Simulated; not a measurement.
# K2Cl6, r2SCAN: a self-consistent calculation at fixed positions

Program: an electronic-structure code (development build), plane waves with its own PAW datasets. The cell is a known structure type with other elements put in, at an estimated volume. It was generated, and needn't be a real material.

## Input

Lengths are in Å, energies in eV and positions fractional. Keys for the starting density, mixing and convergence are left out.

```yaml
crystal:
  lattice:
    - [3.8496, 6.667702, 0.0]
    - [-3.8496, 6.667702, 0.0]
    - [0.0, 0.0, 4.369385]
  atoms:
    - { symbol: K, position: [0.3333, 0.3334, 0.25] }
    - { symbol: K, position: [0.6666, 0.6667, 0.75] }
    - { symbol: Cl, position: [0.3882, 0.9136, 0.25] }
    - { symbol: Cl, position: [0.0864, 0.3018, 0.75] }
    - { symbol: Cl, position: [0.6982, 0.3882, 0.25] }
    - { symbol: Cl, position: [0.6118, 0.0864, 0.75] }
    - { symbol: Cl, position: [0.9136, 0.6982, 0.25] }
    - { symbol: Cl, position: [0.3018, 0.6118, 0.75] }
kpoints:
  mp_grid: { grid: [3, 3, 4], shift: [0.0, 0.0, 0.0] }
magnetization:
  spin_polarized: false
scf:
  occupations: { method: fermi_dirac }
  lower_state_search: "off"
hamiltonian:
  pseudopotentials: { kind: paw }
  xc: r2scan
basis:
  ecutwfc: 500
```

## Result

- Free energy: -9590.8023 eV per cell, -1198.8503 eV per atom (its zero depends on the PAW datasets)
- Energy extrapolated to zero smearing: -9590.5171 eV per cell
- Valence electrons: 60
- k-points at the start of the run: 15
- Spin: not polarised

Electrons near each atom are the smooth valence density's integral over a sphere (radii in Å: K 1.40, Cl 1.28). The spheres may overlap, only waves up to 11 Å⁻¹ are summed, and the values aren't ionic charges.

| Atom | Electrons |
|---|---|
| K 1 | 7.90 |
| K 2 | 7.90 |
| Cl 3 | 5.99 |
| Cl 4 | 5.99 |
| Cl 5 | 5.99 |
| Cl 6 | 5.99 |
| Cl 7 | 5.99 |
| Cl 8 | 5.99 |

Long-wave Fourier components of the smooth valence density, as its integral over the cell times exp(-iG·r), in electrons:

| h k l | d, Å | Re | Im |
|---|---|---|---|
| 0 1 0 | 6.668 | -10.4 | 0.00 |
| 1 0 0 | 6.668 | -10.4 | 0.00 |
| 1 1 0 | 6.668 | -10.4 | 0.00 |
| 1 -1 0 | 3.850 | 1.84 | 0.01 |
| 2 1 0 | 3.850 | 1.84 | 0.00 |
| 1 2 0 | 3.850 | 1.84 | 0.00 |
| 0 1 1 | 3.655 | -3.05 | 0.00 |
| 0 1 -1 | 3.655 | 3.05 | 0.00 |
| 1 0 1 | 3.655 | -3.05 | 0.00 |
| 1 0 -1 | 3.655 | 3.05 | 0.00 |
| 1 1 1 | 3.655 | 3.05 | 0.00 |
| 1 1 -1 | 3.655 | -3.05 | 0.00 |
| 0 2 0 | 3.334 | -6.75 | 0.00 |
| 2 0 0 | 3.334 | -6.75 | 0.00 |

This state isn't known to be the ground state.
